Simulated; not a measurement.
# Pr2O2Hg, r2SCAN: a self-consistent calculation at fixed positions

Program: an electronic-structure code (development build), plane waves with its own PAW datasets. The cell is a known structure type with other elements put in, then strained and with its atoms displaced. It was generated, and needn't be a real material.

## Input

Lengths are in Å, energies in eV and positions fractional. Keys for the starting density, mixing and convergence are left out.

```yaml
crystal:
  lattice:
    - [-0.007018, 3.588214, -0.031492]
    - [3.706689, -0.007018, -0.006116]
    - [1.861753, 1.851958, -7.113894]
  atoms:
    - { symbol: Pr, position: [0.326466, 0.328832, 0.343994] }
    - { symbol: Pr, position: [0.661752, 0.650647, 0.659809] }
    - { symbol: O, position: [0.16114, 0.146605, 0.713178] }
    - { symbol: O, position: [0.859463, 0.870934, 0.301709] }
    - { symbol: Hg, position: [0.991378, 0.988858, 0.002404] }
kpoints:
  mp_grid: { grid: [5, 5, 3], shift: [0.5, 0.5, 0.0] }
magnetization:
  spin_polarized: false
scf:
  occupations: { method: fermi_dirac }
  lower_state_search: standard
hamiltonian:
  pseudopotentials: { kind: paw }
  xc: r2scan
basis:
  ecutwfc: 500
```

## Result

- Free energy: -28863.3582 eV per cell, -5772.6716 eV per atom (its zero depends on the PAW datasets)
- Energy extrapolated to zero smearing: -28863.0887 eV per cell
- Valence electrons: 58
- k-points at the start of the run: 38
- Spin: not polarised

Electrons near each atom are the smooth valence density's integral over a sphere (radii in Å: Pr 1.40, O 0.95, Hg 1.40). The spheres may overlap, only waves up to 11 Å⁻¹ are summed, and the values aren't ionic charges.

| Atom | Electrons |
|---|---|
| Pr 1 | 10.47 |
| Pr 2 | 10.48 |
| O 3 | 5.68 |
| O 4 | 5.67 |
| Hg 5 | 18.73 |

Long-wave Fourier components of the smooth valence density, as its integral over the cell times exp(-iG·r), in electrons:

| h k l | d, Å | Re | Im |
|---|---|---|---|
| 0 0 1 | 7.094 | 3.15 | 0.01 |
| 0 1 1 | 3.589 | 13.7 | -0.07 |
| 0 1 0 | 3.583 | 13.1 | 0.18 |
| 0 0 2 | 3.547 | 0.63 | 0.45 |
| 1 0 1 | 3.493 | 13.7 | -0.27 |
| 1 0 0 | 3.464 | 12.8 | 0.16 |
| 0 1 2 | 2.922 | 14.5 | 2.19 |
| 0 1 -1 | 2.913 | 14.8 | 1.96 |
| 1 0 2 | 2.883 | 14.6 | 1.73 |
| 1 0 -1 | 2.835 | 14.0 | 1.50 |
| 1 -1 0 | 2.583 | 27.6 | -0.49 |
| 1 1 1 | 2.573 | 27.2 | 0.62 |
| 1 -1 1 | 2.435 | 4.68 | -0.07 |
| 1 1 2 | 2.430 | 3.01 | 1.10 |

This state isn't known to be the ground state.
